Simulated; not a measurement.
# Au2Te8Ag2, revPBE: a self-consistent calculation at fixed positions

Program: an electronic-structure code (development build), plane waves with its own PAW datasets. The cell is a known structure type with other elements put in, then strained and with its atoms displaced. It was generated, and needn't be a real material.

## Input

Lengths are in Å, energies in eV and positions fractional. Keys for the starting density, mixing and convergence are left out.

```yaml
crystal:
  lattice:
    - [4.814176, 0.041399, -0.09075]
    - [0.071398, 8.109235, -0.009675]
    - [-0.694424, -0.015015, 8.884212]
  atoms:
    - { symbol: Au, position: [0.511621, 0.997035, 0.005782] }
    - { symbol: Au, position: [0.485982, 0.496902, 0.010015] }
    - { symbol: Te, position: [0.061671, 0.25091, 0.639814] }
    - { symbol: Te, position: [0.934297, 0.740981, 0.360314] }
    - { symbol: Te, position: [0.418916, 0.00027, 0.703035] }
    - { symbol: Te, position: [0.574739, 0.5077, 0.304635] }
    - { symbol: Te, position: [0.569388, 0.996149, 0.298053] }
    - { symbol: Te, position: [0.423758, 0.494381, 0.698113] }
    - { symbol: Ag, position: [0.977747, 0.255505, 0.329274] }
    - { symbol: Ag, position: [0.032919, 0.756769, 0.654171] }
    - { symbol: Te, position: [0.177341, 0.245687, 0.069805] }
    - { symbol: Te, position: [0.860318, 0.772301, 0.933267] }
kpoints:
  mp_grid: { grid: [4, 3, 2], shift: [0.5, 0.0, 0.5] }
magnetization:
  spin_polarized: false
scf:
  occupations: { method: gaussian, width: 0.1897 }
  lower_state_search: "off"
hamiltonian:
  pseudopotentials: { kind: paw }
  xc: revpbe
basis:
  ecutwfc: 420
```

## Result

- Free energy: -97400.9060 eV per cell, -8116.7422 eV per atom (its zero depends on the PAW datasets)
- Energy extrapolated to zero smearing: -97400.9006 eV per cell
- Valence electrons: 204
- k-points at the start of the run: 12
- Spin: not polarised

Electrons near each atom are the smooth valence density's integral over a sphere (radii in Å: Au 1.40, Te 1.40, Ag 1.40). The spheres may overlap, only waves up to 11 Å⁻¹ are summed, and the values aren't ionic charges.

| Atom | Electrons |
|---|---|
| Au 1 | 17.99 |
| Au 2 | 17.85 |
| Te 3 | 14.16 |
| Te 4 | 14.21 |
| Te 5 | 14.13 |
| Te 6 | 14.17 |
| Te 7 | 14.13 |
| Te 8 | 14.09 |
| Ag 9 | 18.13 |
| Ag 10 | 18.16 |
| Te 11 | 14.17 |
| Te 12 | 14.10 |

Long-wave Fourier components of the smooth valence density, as its integral over the cell times exp(-iG·r), in electrons:

| h k l | d, Å | Re | Im |
|---|---|---|---|
| 0 0 1 | 8.870 | 6.47 | -2.88 |
| 0 1 0 | 8.108 | 1.68 | 0.34 |
| 0 1 -1 | 5.990 | 21.2 | -4.30 |
| 0 1 1 | 5.979 | -14.3 | 0.97 |
| 1 0 0 | 4.792 | -7.42 | -3.52 |
| 0 0 2 | 4.435 | -11.9 | -4.27 |
| 1 0 -1 | 4.397 | -58.8 | -2.65 |
| 1 1 0 | 4.157 | -23.3 | 3.80 |
| 1 -1 0 | 4.095 | 24.3 | 0.63 |
| 1 0 1 | 4.055 | -10.1 | 0.98 |
| 0 2 0 | 4.054 | -0.91 | 5.04 |
| 0 1 -2 | 3.894 | 14.3 | 2.76 |
| 1 1 -1 | 3.893 | 1.95 | 1.10 |
| 0 1 2 | 3.888 | -13.3 | 2.61 |

This state isn't known to be the ground state.
